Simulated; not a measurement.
# Pb4Cr2O10, a composed functional: a self-consistent calculation at fixed positions

Program: an electronic-structure code (development build), plane waves with its own PAW datasets. The cell matches entry 8103050 of the Crystallography Open Database, at 0.998 times its volume per atom.

## Input

Lengths are in Å, energies in eV and positions fractional. Keys for the starting density, mixing and convergence are left out.

```yaml
crystal:
  lattice:
    - [0.0, 5.699263, 0.0]
    - [7.026276, -2.849631, 0.0]
    - [3.050132, 0.0, -6.485098]
  atoms:
    - { symbol: Pb, position: [0.02039, 0.04078, 0.73307] }
    - { symbol: Pb, position: [0.97961, 0.95922, 0.26693] }
    - { symbol: Pb, position: [0.35691, 0.71382, 0.11279] }
    - { symbol: Pb, position: [0.64309, 0.28618, 0.88721] }
    - { symbol: Cr, position: [0.32999, 0.65998, 0.6595] }
    - { symbol: Cr, position: [0.67001, 0.34002, 0.3405] }
    - { symbol: O, position: [0.4074, 0.8148, 0.4072] }
    - { symbol: O, position: [0.5926, 0.1852, 0.5928] }
    - { symbol: O, position: [0.2043, 0.4086, 0.7042] }
    - { symbol: O, position: [0.7957, 0.5914, 0.2958] }
    - { symbol: O, position: [0.5842, 0.7034, 0.7728] }
    - { symbol: O, position: [0.8808, 0.2966, 0.2272] }
    - { symbol: O, position: [0.4158, 0.2966, 0.2272] }
    - { symbol: O, position: [0.1192, 0.7034, 0.7728] }
    - { symbol: O, position: [0.2474, 0.0, 0.0] }
    - { symbol: O, position: [0.7526, 0.0, 0.0] }
kpoints:
  mp_grid: { grid: [4, 3, 3], shift: [0.5, 0.5, 0.5] }
magnetization:
  spin_polarized: false
scf:
  occupations: { method: cold, width: 0.2321 }
  lower_state_search: "off"
hamiltonian:
  pseudopotentials: { kind: paw }
  xc: { exchange: rpbe, correlation: pbe }
basis:
  ecutwfc: 420
```

## Result

- Free energy: -60144.0445 eV per cell, -3759.0028 eV per atom (its zero depends on the PAW datasets)
- Energy extrapolated to zero smearing: -60144.0445 eV per cell
- Valence electrons: 144
- k-points at the start of the run: 18
- Spin: not polarised

Electrons near each atom are the smooth valence density's integral over a sphere (radii in Å: Pb 1.40, Cr 1.40, O 0.95). The spheres may overlap, only waves up to 11 Å⁻¹ are summed, and the values aren't ionic charges.

| Atom | Electrons |
|---|---|
| Pb 1 | 11.87 |
| Pb 2 | 11.87 |
| Pb 3 | 11.84 |
| Pb 4 | 11.84 |
| Cr 5 | 16.73 |
| Cr 6 | 16.73 |
| O 7 | 5.68 |
| O 8 | 5.68 |
| O 9 | 5.69 |
| O 10 | 5.69 |
| O 11 | 5.68 |
| O 12 | 5.68 |
| O 13 | 5.68 |
| O 14 | 5.68 |
| O 15 | 5.66 |
| O 16 | 5.66 |

Long-wave Fourier components of the smooth valence density, as its integral over the cell times exp(-iG·r), in electrons:

| h k l | d, Å | Re | Im |
|---|---|---|---|
| 0 0 1 | 6.485 | 3.95 | 0.00 |
| 0 1 0 | 6.358 | 3.96 | 0.00 |
| 0 1 1 | 5.990 | 3.22 | 0.00 |
| 1 0 0 | 5.201 | -10.6 | 0.00 |
| 1 -1 0 | 5.201 | -10.6 | 0.00 |
| 1 0 1 | 4.453 | 17.8 | 0.00 |
| 1 -1 -1 | 4.453 | 17.8 | 0.00 |
| 0 1 -1 | 3.803 | 16.7 | 0.00 |
| 1 0 -1 | 3.751 | -15.3 | 0.00 |
| 1 -1 1 | 3.751 | -15.3 | 0.00 |
| 0 1 2 | 3.568 | 26.3 | 0.00 |
| 1 1 1 | 3.552 | -9.69 | 0.00 |
| 1 -2 -1 | 3.552 | -9.69 | 0.00 |
| 0 2 1 | 3.504 | 28.1 | 0.00 |

This state isn't known to be the ground state.
